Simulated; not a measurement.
# F6TiRb2K, a composed functional: a self-consistent calculation at fixed positions

Program: an electronic-structure code (development build), plane waves with its own PAW datasets. The cell is strained, with displaced atoms. It was generated, and needn't be a real material.

## Input

Lengths are in Å, energies in eV and positions fractional. Keys for the starting density, mixing and convergence are left out.

```yaml
crystal:
  lattice:
    - [0.035145, 4.381807, 4.467666]
    - [4.407617, -0.044327, 4.547139]
    - [4.387837, 4.441499, -0.024547]
  atoms:
    - { symbol: F, position: [0.77205, 0.222216, 0.233225] }
    - { symbol: F, position: [0.218933, 0.78647, 0.233606] }
    - { symbol: F, position: [0.227563, 0.788556, 0.781217] }
    - { symbol: F, position: [0.777361, 0.209903, 0.773657] }
    - { symbol: F, position: [0.223632, 0.218266, 0.776392] }
    - { symbol: F, position: [0.776992, 0.777617, 0.231883] }
    - { symbol: Ti, position: [0.99865, 0.980669, 0.005113] }
    - { symbol: Rb, position: [0.251948, 0.242858, 0.248365] }
    - { symbol: Rb, position: [0.749964, 0.762579, 0.747591] }
    - { symbol: K, position: [0.488622, 0.512053, 0.49338] }
kpoints:
  mp_grid: { grid: [4, 4, 4], shift: [0.0, 0.5, 0.0] }
magnetization:
  spin_polarized: false
scf:
  occupations: { method: gaussian, width: 0.0946 }
  lower_state_search: "off"
hamiltonian:
  pseudopotentials: { kind: paw }
  xc: { exchange: b88, correlation: pbe }
basis:
  ecutwfc: 420
```

## Result

- Free energy: -15479.5053 eV per cell, -1547.9505 eV per atom (its zero depends on the PAW datasets)
- Energy extrapolated to zero smearing: -15479.4605 eV per cell
- Valence electrons: 81
- k-points at the start of the run: 32
- Spin: not polarised

Electrons near each atom are the smooth valence density's integral over a sphere (radii in Å: F 0.96, Ti 1.40, Rb 1.40, K 1.40). The spheres may overlap, only waves up to 11 Å⁻¹ are summed, and the values aren't ionic charges.

| Atom | Electrons |
|---|---|
| F 1 | 6.72 |
| F 2 | 6.73 |
| F 3 | 6.77 |
| F 4 | 6.72 |
| F 5 | 6.71 |
| F 6 | 6.74 |
| Ti 7 | 11.73 |
| Rb 8 | 7.45 |
| Rb 9 | 7.45 |
| K 10 | 7.98 |

Long-wave Fourier components of the smooth valence density, as the integral over the cell of the density times exp(-iG·r), in electrons:

| h k l | d, Å | Re | Im |
|---|---|---|---|
| 0 1 0 | 5.185 | 11.6 | 1.54 |
| 0 0 1 | 5.155 | 7.93 | -0.78 |
| 1 1 1 | 5.118 | 8.32 | 0.31 |
| 1 0 0 | 5.064 | 8.85 | -0.37 |
| 1 1 0 | 4.519 | 17.2 | 1.17 |
| 1 0 1 | 4.433 | 17.0 | -0.33 |
| 0 1 1 | 4.380 | 17.2 | 1.25 |
| 0 1 -1 | 3.202 | 11.7 | -0.40 |
| 1 2 1 | 3.165 | 12.0 | 2.49 |
| 2 1 1 | 3.128 | 11.2 | 0.40 |
| 1 0 -1 | 3.126 | 11.2 | -0.07 |
| 1 1 2 | 3.121 | 11.2 | 2.01 |
| 1 -1 0 | 3.110 | 11.7 | -0.51 |
| 1 2 0 | 2.738 | 1.53 | 1.90 |

This state isn't known to be the ground state.
